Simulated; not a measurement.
# ScP, a composed functional: a self-consistent calculation at fixed positions

Program: an electronic-structure code (development build), plane waves with its own PAW datasets. The cell is a known structure type with other elements put in, then strained and with its atoms displaced. It was generated, and needn't be a real material.

## Input

Lengths are in Å, energies in eV and positions fractional. Keys for the starting density, mixing and convergence are left out.

```yaml
crystal:
  lattice:
    - [0.048989, 2.64619, 2.767749]
    - [2.734797, 0.000533, 2.816205]
    - [2.67518, 2.635029, 0.06015]
  atoms:
    - { symbol: Sc, position: [0.547694, 0.523185, 0.417907] }
    - { symbol: P, position: [0.997154, 0.996056, 0.981995] }
kpoints:
  mp_grid: { grid: [4, 3, 4], shift: [0, 0, 0] }
magnetization:
  spin_polarized: false
scf:
  occupations: { method: fermi_dirac }
hamiltonian:
  pseudopotentials: { kind: paw }
  xc:
    exchange: pbe
    correlation: pbe
    exx: { coeff: 0.292, omega: 0.31 }
basis:
  ecutwfc: 420
```

## Result

The hybrid ran on the mesh above. Its free energy and density were then corrected to a 6×6×6 mesh, by adding the change that a PBE run showed between the two meshes.

- Free energy: -2895.4148 eV per cell, -1447.7074 eV per atom (its zero depends on the PAW datasets)
- Valence electrons: 16
- k-points at the start of the run: 26
- Spin: not polarised

Electrons near each atom are the smooth valence density's integral over a sphere (radii in Å: Sc 1.40, P 1.39). The spheres may overlap, only waves up to 11 Å⁻¹ are summed, and the values aren't ionic charges.

| Atom | Electrons |
|---|---|
| Sc 1 | 9.48 |
| P 2 | 4.70 |

Long-wave Fourier components of the smooth valence density, as the integral over the cell of the density times exp(-iG·r), in electrons:

| h k l | d, Å | Re | Im |
|---|---|---|---|
| 1 1 1 | 3.150 | -4.43 | -0.13 |
| 0 1 0 | 3.149 | -4.36 | 1.01 |
| 1 0 0 | 3.077 | -4.12 | 1.95 |
| 0 0 1 | 3.060 | -3.58 | -2.95 |
| 1 1 0 | 2.760 | 6.73 | -2.41 |
| 0 1 1 | 2.679 | 6.59 | 2.21 |
| 1 0 1 | 2.640 | 6.69 | 1.35 |
| 1 2 1 | 1.962 | 4.14 | -0.25 |
| 2 1 1 | 1.912 | 3.84 | -0.83 |
| 0 1 -1 | 1.904 | 3.12 | -2.32 |
| 1 0 -1 | 1.885 | 2.69 | -2.71 |
| 1 -1 0 | 1.884 | 3.77 | -0.56 |
| 1 1 2 | 1.877 | 3.17 | 2.05 |
| 2 2 1 | 1.673 | -2.98 | 1.07 |

This state isn't known to be the ground state.
